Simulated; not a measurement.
# F6KAgRb2, PBE: a self-consistent calculation at fixed positions

Program: an electronic-structure code (development build), plane waves with its own PAW datasets. The cell is a known structure type with other elements put in, then strained and with its atoms displaced. It was generated, and needn't be a real material.

## Input

Lengths are in Å, energies in eV and positions fractional. Keys for the starting density, mixing and convergence are left out.

```yaml
crystal:
  lattice:
    - [0.047074, 4.523566, 4.478691]
    - [4.482372, -0.026031, 4.551795]
    - [4.516533, 4.630832, -0.060192]
  atoms:
    - { symbol: F, position: [0.756252, 0.236226, 0.2293] }
    - { symbol: F, position: [0.230157, 0.764797, 0.238729] }
    - { symbol: F, position: [0.242548, 0.758429, 0.760417] }
    - { symbol: F, position: [0.777965, 0.222393, 0.765802] }
    - { symbol: F, position: [0.228417, 0.223421, 0.77479] }
    - { symbol: F, position: [0.770014, 0.766751, 0.234353] }
    - { symbol: K, position: [0.503325, 0.496644, 0.500577] }
    - { symbol: Ag, position: [0.987952, 0.008646, 0.000172] }
    - { symbol: Rb, position: [0.261664, 0.254971, 0.240624] }
    - { symbol: Rb, position: [0.748589, 0.747532, 0.751888] }
kpoints:
  mp_grid: { grid: [4, 4, 4], shift: [0.5, 0.5, 0.0] }
magnetization:
  spin_polarized: false
scf:
  occupations: { method: fermi_dirac }
  lower_state_search: "off"
hamiltonian:
  pseudopotentials: { kind: paw }
  xc: pbe
basis:
  ecutwfc: 420
```

## Result

- Free energy: -20517.3297 eV per cell, -2051.7330 eV per atom (its zero depends on the PAW datasets)
- Energy extrapolated to zero smearing: -20517.2036 eV per cell
- Valence electrons: 88
- k-points at the start of the run: 32
- Spin: not polarised

Electrons near each atom are the smooth valence density's integral over a sphere (radii in Å: F 0.96, K 1.40, Ag 1.40, Rb 1.40). The spheres may overlap, only waves up to 11 Å⁻¹ are summed, and the values aren't ionic charges.

| Atom | Electrons |
|---|---|
| F 1 | 6.67 |
| F 2 | 6.64 |
| F 3 | 6.64 |
| F 4 | 6.67 |
| F 5 | 6.65 |
| F 6 | 6.65 |
| K 7 | 7.99 |
| Ag 8 | 18.11 |
| Rb 9 | 7.44 |
| Rb 10 | 7.43 |

Long-wave Fourier components of the smooth valence density, as its integral over the cell times exp(-iG·r), in electrons:

| h k l | d, Å | Re | Im |
|---|---|---|---|
| 0 0 1 | 5.314 | 13.5 | -0.01 |
| 0 1 0 | 5.261 | 13.1 | -0.83 |
| 1 1 1 | 5.224 | 14.1 | 0.44 |
| 1 0 0 | 5.151 | 12.6 | 1.29 |
| 1 0 1 | 4.588 | 23.0 | 1.74 |
| 1 1 0 | 4.544 | 23.2 | 0.83 |
| 0 1 1 | 4.475 | 22.7 | -1.18 |
| 0 1 -1 | 3.277 | 17.0 | -2.30 |
| 1 1 2 | 3.233 | 16.6 | -0.77 |
| 1 2 1 | 3.194 | 16.6 | -1.29 |
| 1 0 -1 | 3.183 | 16.3 | 0.22 |
| 2 1 1 | 3.182 | 16.5 | 1.46 |
| 1 -1 0 | 3.175 | 16.2 | 1.79 |
| 1 0 2 | 2.794 | 6.37 | 1.22 |

This state isn't known to be the ground state.
